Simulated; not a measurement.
# K2Al2Ge2, a composed functional: a self-consistent calculation at fixed positions

Program: an electronic-structure code (development build), plane waves with its own PAW datasets. The cell is a known structure type with other elements put in, at an estimated volume. It was generated, and needn't be a real material.

## Input

Lengths are in Å, energies in eV and positions fractional. Keys for the starting density, mixing and convergence are left out.

```yaml
crystal:
  lattice:
    - [4.565278, 0.0, 0.0]
    - [0.0, 4.565278, 0.0]
    - [0.0, 0.0, 6.920233]
  atoms:
    - { symbol: K, position: [0.0, 0.0, 0.0] }
    - { symbol: K, position: [0.5, 0.5, 0.0] }
    - { symbol: Al, position: [0.5, 0.0, 0.727] }
    - { symbol: Al, position: [0.0, 0.5, 0.273] }
    - { symbol: Ge, position: [0.5, 0.0, 0.28] }
    - { symbol: Ge, position: [0.0, 0.5, 0.72] }
kpoints:
  mp_grid: { grid: [4, 4, 3], shift: [0.5, 0.5, 0.0] }
magnetization:
  spin_polarized: false
scf:
  occupations: { method: fermi_dirac }
  lower_state_search: "off"
hamiltonian:
  pseudopotentials: { kind: paw }
  xc: { exchange: r2scan, correlation: pbe }
basis:
  ecutwfc: 500
```

## Result

- Free energy: -12764.1449 eV per cell, -2127.3575 eV per atom (its zero depends on the PAW datasets)
- Energy extrapolated to zero smearing: -12764.0607 eV per cell
- Valence electrons: 52
- k-points at the start of the run: 6
- Spin: not polarised

Electrons near each atom are the smooth valence density's integral over a sphere (radii in Å: K 1.40, Al 1.40, Ge 1.40). The spheres may overlap, only waves up to 11 Å⁻¹ are summed, and the values aren't ionic charges.

| Atom | Electrons |
|---|---|
| K 1 | 8.13 |
| K 2 | 8.13 |
| Al 3 | 1.77 |
| Al 4 | 1.77 |
| Ge 5 | 12.65 |
| Ge 6 | 12.65 |

Long-wave Fourier components of the smooth valence density, as its integral over the cell times exp(-iG·r), in electrons:

| h k l | d, Å | Re | Im |
|---|---|---|---|
| 0 0 1 | 6.920 | 10.2 | 0.00 |
| 0 1 1 | 3.811 | 0.00 | -19.5 |
| 0 1 -1 | 3.811 | 0.00 | 19.5 |
| 1 0 1 | 3.811 | 0.00 | 19.5 |
| 1 0 -1 | 3.811 | 0.00 | -19.5 |
| 0 0 2 | 3.460 | -9.52 | 0.00 |
| 1 1 0 | 3.228 | -10.5 | 0.00 |
| 1 -1 0 | 3.228 | -10.5 | 0.00 |
| 1 1 1 | 2.925 | 13.3 | 0.00 |
| 1 1 -1 | 2.925 | 13.3 | 0.00 |
| 1 -1 1 | 2.925 | 13.3 | 0.00 |
| 1 -1 -1 | 2.925 | 13.3 | 0.00 |
| 0 1 2 | 2.758 | 0.00 | 6.63 |
| 0 1 -2 | 2.758 | 0.00 | -6.63 |

This state isn't known to be the ground state.
